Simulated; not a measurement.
# K2C2, PBE: a self-consistent calculation at fixed positions

Program: an electronic-structure code (development build), plane waves with its own PAW datasets. The cell is strained, with displaced atoms. It was generated, and needn't be a real material.

## Input

Lengths are in Å, energies in eV and positions fractional. Keys for the starting density, mixing and convergence are left out.

```yaml
crystal:
  lattice:
    - [-0.099812, 4.765816, 0.07234]
    - [4.128257, -2.469455, -0.063703]
    - [1.35939, 2.236022, -7.686386]
  atoms:
    - { symbol: K, position: [0.961524, 0.971398, 0.016495] }
    - { symbol: K, position: [0.002771, 0.526304, 0.505788] }
    - { symbol: C, position: [0.502592, 0.806319, 0.752281] }
    - { symbol: C, position: [0.486115, 0.234487, 0.267373] }
kpoints:
  mp_grid: { grid: [5, 5, 3], shift: [0.5, 0.5, 0.0] }
magnetization:
  spin_polarized: false
scf:
  occupations: { method: fermi_dirac }
  lower_state_search: "off"
hamiltonian:
  pseudopotentials: { kind: paw }
  xc: pbe
basis:
  ecutwfc: 420
```

## Result

- Free energy: -3565.7763 eV per cell, -891.4441 eV per atom (its zero depends on the PAW datasets)
- Energy extrapolated to zero smearing: -3565.5724 eV per cell
- Valence electrons: 26
- k-points at the start of the run: 38
- Spin: not polarised

Electrons near each atom are the smooth valence density's integral over a sphere (radii in Å: K 1.40, C 1.06). The spheres may overlap, only waves up to 11 Å⁻¹ are summed, and the values aren't ionic charges.

| Atom | Electrons |
|---|---|
| K 1 | 7.79 |
| K 2 | 7.80 |
| C 3 | 3.02 |
| C 4 | 3.03 |

Long-wave Fourier components of the smooth valence density, as its integral over the cell times exp(-iG·r), in electrons:

| h k l | d, Å | Re | Im |
|---|---|---|---|
| 0 0 1 | 7.710 | -0.41 | -0.51 |
| 1 -1 0 | 4.145 | -0.99 | -0.72 |
| 0 1 0 | 4.005 | 1.31 | 1.96 |
| 1 0 1 | 3.965 | -0.08 | 1.20 |
| 1 -1 1 | 3.897 | 6.61 | -0.14 |
| 0 1 1 | 3.859 | 6.51 | 0.30 |
| 0 0 2 | 3.855 | 6.38 | -0.99 |
| 1 0 0 | 3.836 | 6.28 | 1.14 |
| 1 -1 -1 | 3.446 | 16.1 | 3.10 |
| 0 1 -1 | 3.312 | 15.4 | 0.51 |
| 1 0 2 | 3.281 | 15.7 | -0.73 |
| 0 1 2 | 3.077 | -0.42 | 1.23 |
| 1 0 -1 | 3.072 | 0.14 | 1.69 |
| 1 -1 2 | 3.055 | 1.12 | -1.08 |

This state isn't known to be the ground state.
